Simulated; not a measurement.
# Ru4B2, PBE: a self-consistent calculation at fixed positions

Program: an electronic-structure code (development build), plane waves with its own PAW datasets. The cell is a known structure type with other elements put in, at an estimated volume. It was generated, and needn't be a real material.

## Input

Lengths are in Å, energies in eV and positions fractional. Keys for the starting density, mixing and convergence are left out.

```yaml
crystal:
  lattice:
    - [1.845407, 3.196336, 0.0]
    - [-1.845407, 3.196336, 0.0]
    - [0.0, 0.0, 4.497425]
  atoms:
    - { symbol: Ru, position: [0.3333, 0.3334, 0.25] }
    - { symbol: Ru, position: [0.6666, 0.6667, 0.75] }
    - { symbol: Ru, position: [0.0, 0.0, 0.0] }
    - { symbol: Ru, position: [0.0, 0.0, 0.5] }
    - { symbol: B, position: [0.3333, 0.3334, 0.75] }
    - { symbol: B, position: [0.6666, 0.6667, 0.25] }
kpoints:
  mp_grid: { grid: [6, 6, 4], shift: [0.0, 0.0, 0.5] }
magnetization:
  spin_polarized: false
scf:
  occupations: { method: fermi_dirac }
  lower_state_search: "off"
hamiltonian:
  pseudopotentials: { kind: paw }
  xc: pbe
basis:
  ecutwfc: 420
```

## Result

- Free energy: -23818.3191 eV per cell, -3969.7199 eV per atom (its zero depends on the PAW datasets)
- Energy extrapolated to zero smearing: -23818.2297 eV per cell
- Valence electrons: 70
- k-points at the start of the run: 26
- Spin: not polarised

Electrons near each atom are the smooth valence density's integral over a sphere (radii in Å: Ru 1.40, B 1.15). The spheres may overlap, only waves up to 11 Å⁻¹ are summed, and the values aren't ionic charges.

| Atom | Electrons |
|---|---|
| Ru 1 | 16.60 |
| Ru 2 | 16.60 |
| Ru 3 | 16.78 |
| Ru 4 | 16.78 |
| B 5 | 3.45 |
| B 6 | 3.45 |

Long-wave Fourier components of the smooth valence density, as its integral over the cell times exp(-iG·r), in electrons:

| h k l | d, Å | Re | Im |
|---|---|---|---|
| 0 1 0 | 3.196 | 8.70 | 0.00 |
| 1 0 0 | 3.196 | 8.70 | 0.00 |
| 1 1 0 | 3.196 | 8.70 | 0.00 |
| 0 1 1 | 2.605 | -12.7 | 0.00 |
| 0 1 -1 | 2.605 | 12.7 | 0.00 |
| 1 0 1 | 2.605 | -12.7 | 0.00 |
| 1 0 -1 | 2.605 | 12.7 | 0.00 |
| 1 1 1 | 2.605 | 12.7 | 0.00 |
| 1 1 -1 | 2.605 | -12.7 | 0.00 |
| 0 0 2 | 2.249 | -1.59 | 0.00 |
| 1 -1 0 | 1.845 | 20.6 | 0.01 |
| 1 2 0 | 1.845 | 20.6 | 0.00 |
| 2 1 0 | 1.845 | 20.6 | 0.00 |
| 0 1 2 | 1.839 | 15.2 | 0.00 |

This state isn't known to be the ground state.
